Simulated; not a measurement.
# Eu2B2Te, PBE with spin-orbit coupling: a self-consistent calculation at fixed positions

Program: an electronic-structure code (development build), plane waves with its own PAW datasets. The cell is a known structure type with other elements put in, at an estimated volume. It was generated, and needn't be a real material.

## Input

Lengths are in Å, energies in eV and positions fractional. Keys for the starting density, mixing and convergence are left out.

```yaml
crystal:
  lattice:
    - [0.0, 4.08245012, 0.0]
    - [4.08245012, 0.0, 0.0]
    - [2.04122506, 2.04122506, -6.47060589]
  atoms:
    - { symbol: Eu, position: [0.34094, 0.34094, 0.31812], spin: 7, spin_axis: [0.28809, 0.28809, -0.91324] }
    - { symbol: Eu, position: [0.65906, 0.65906, 0.68188], spin: -7, spin_axis: [0.28809, 0.28809, -0.91324] }
    - { symbol: B, position: [0.25, 0.75, 0.5] }
    - { symbol: B, position: [0.75, 0.25, 0.5] }
    - { symbol: Te, position: [0.0, 0.0, 0.0] }
kpoints:
  mp_grid: { grid: [5, 5, 3], shift: [0.5, 0.5, 0.5] }
magnetization:
  noncollinear: true
  spin_orbit: true
scf:
  occupations: { method: fermi_dirac }
hamiltonian:
  pseudopotentials: { kind: paw_fr }
  xc: pbe
basis:
  ecutwfc: 420
```

## Result

- Free energy: -24843.0518 eV per cell, -4968.6104 eV per atom (its zero depends on the PAW datasets)
- Energy extrapolated to zero smearing: -24842.9473 eV per cell
- Valence electrons: 56
- k-points at the start of the run: 40
- Spin: spinor wavefunctions
- Total spin moment of the cell: about (0.0, 0.0, 0.0) μB

Electrons near each atom are the smooth valence density's integral over a sphere (radii in Å: Eu 1.40, B 1.15, Te 1.40). The spheres may overlap, only waves up to 11 Å⁻¹ are summed, and the values aren't ionic charges. The spin moments are the program's own, under a smooth weight round each atom that overlaps its neighbours', so an atom can show some of a neighbour's spin and they needn't add up to the total.

| Atom | Electrons | Spin moment (x, y, z), μB |
|---|---|---|
| Eu 1 | 15.07 | 4.28, 4.28, 0.01 |
| Eu 2 | 15.07 | -4.28, -4.28, -0.01 |
| B 3 | 2.70 | 0.00, 0.00, 0.00 |
| B 4 | 2.70 | 0.00, 0.00, 0.00 |
| Te 5 | 14.03 | 0.00, 0.00, 0.00 |

Long-wave Fourier components of the smooth valence density, as its integral over the cell times exp(-iG·r), in electrons:

| h k l | d, Å | Re | Im |
|---|---|---|---|
| 0 0 1 | 6.471 | -3.40 | 0.00 |
| 0 1 0 | 3.893 | -1.23 | 0.00 |
| 0 1 1 | 3.893 | -1.23 | 0.00 |
| 1 0 0 | 3.893 | -1.23 | 0.00 |
| 1 0 1 | 3.893 | -1.23 | 0.00 |
| 0 0 2 | 3.235 | -0.27 | 0.00 |
| 0 1 2 | 2.965 | 28.2 | 0.00 |
| 0 1 -1 | 2.965 | 28.2 | 0.00 |
| 1 0 2 | 2.965 | 28.2 | 0.00 |
| 1 0 -1 | 2.965 | 28.2 | 0.00 |
| 1 1 1 | 2.887 | 25.0 | 0.00 |
| 1 -1 0 | 2.887 | 25.0 | 0.00 |
| 1 1 0 | 2.636 | 3.30 | 0.00 |
| 1 1 2 | 2.636 | 3.30 | 0.00 |

This state isn't known to be the ground state.
